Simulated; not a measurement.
# Ca4Ge6Mn2, r2SCAN: a self-consistent calculation at fixed positions

Program: an electronic-structure code (development build), plane waves with its own PAW datasets. The cell is a known structure type with other elements put in, then strained and with its atoms displaced. It was generated, and needn't be a real material.

## Input

Lengths are in Å, energies in eV and positions fractional. Keys for the starting density, mixing and convergence are left out.

```yaml
crystal:
  lattice:
    - [-4.236283, 7.327731, -0.000423]
    - [4.217889, -0.010882, 4.439636]
    - [4.205111, 7.30972, -0.005824]
  atoms:
    - { symbol: Ca, position: [0.253863, 0.497837, 0.742812] }
    - { symbol: Ca, position: [0.734202, 0.493305, 0.261377] }
    - { symbol: Ca, position: [0.241113, 0.483364, 0.254514] }
    - { symbol: Ca, position: [0.759821, 0.513141, 0.741513] }
    - { symbol: Ge, position: [0.81911, 0.992022, 0.33308] }
    - { symbol: Ge, position: [0.15267, 0.982684, 0.685093] }
    - { symbol: Ge, position: [0.676997, 0.003028, 0.161201] }
    - { symbol: Ge, position: [0.323001, 0.990257, 0.829462] }
    - { symbol: Ge, position: [0.172064, 0.018928, 0.157468] }
    - { symbol: Ge, position: [0.839925, 0.012479, 0.834054] }
    - { symbol: Mn, position: [0.673767, 0.009648, 0.663971] }
    - { symbol: Mn, position: [0.323995, 0.003027, 0.33846] }
kpoints:
  mp_grid: { grid: [3, 4, 3], shift: [0.5, 0.5, 0.5] }
magnetization:
  spin_polarized: false
scf:
  occupations: { method: fermi_dirac }
  lower_state_search: "off"
hamiltonian:
  pseudopotentials: { kind: paw }
  xc: r2scan
basis:
  ecutwfc: 500
```

## Result

- Free energy: -40912.8914 eV per cell, -3409.4076 eV per atom (its zero depends on the PAW datasets)
- Energy extrapolated to zero smearing: -40912.6601 eV per cell
- Valence electrons: 154
- k-points at the start of the run: 18
- Spin: not polarised

Electrons near each atom are the smooth valence density's integral over a sphere (radii in Å: Ca 1.40, Ge 1.40, Mn 1.40). The spheres may overlap, only waves up to 11 Å⁻¹ are summed, and the values aren't ionic charges.

| Atom | Electrons |
|---|---|
| Ca 1 | 8.40 |
| Ca 2 | 8.36 |
| Ca 3 | 8.33 |
| Ca 4 | 8.35 |
| Ge 5 | 13.17 |
| Ge 6 | 13.22 |
| Ge 7 | 13.20 |
| Ge 8 | 13.14 |
| Ge 9 | 13.08 |
| Ge 10 | 13.17 |
| Mn 11 | 14.37 |
| Mn 12 | 14.35 |

Long-wave Fourier components of the smooth valence density, as its integral over the cell times exp(-iG·r), in electrons:

| h k l | d, Å | Re | Im |
|---|---|---|---|
| 1 0 1 | 7.319 | 1.68 | 1.27 |
| 1 0 0 | 5.654 | 1.53 | 0.50 |
| 1 -1 0 | 5.650 | 1.38 | 0.55 |
| 0 0 1 | 5.644 | -1.21 | 1.46 |
| 0 1 1 | 5.636 | -1.25 | 0.04 |
| 0 1 0 | 4.442 | 65.5 | -1.54 |
| 1 -1 -1 | 4.221 | 1.84 | 2.49 |
| 2 -1 1 | 3.821 | 2.20 | 0.78 |
| 2 0 1 | 3.821 | -0.18 | 3.19 |
| 1 0 2 | 3.811 | 1.51 | 1.33 |
| 1 1 2 | 3.807 | 3.30 | 1.31 |
| 1 -1 1 | 3.799 | 2.05 | -1.81 |
| 1 1 1 | 3.796 | 0.75 | 3.19 |
| 2 -1 0 | 3.663 | -21.4 | -1.46 |

This state isn't known to be the ground state.
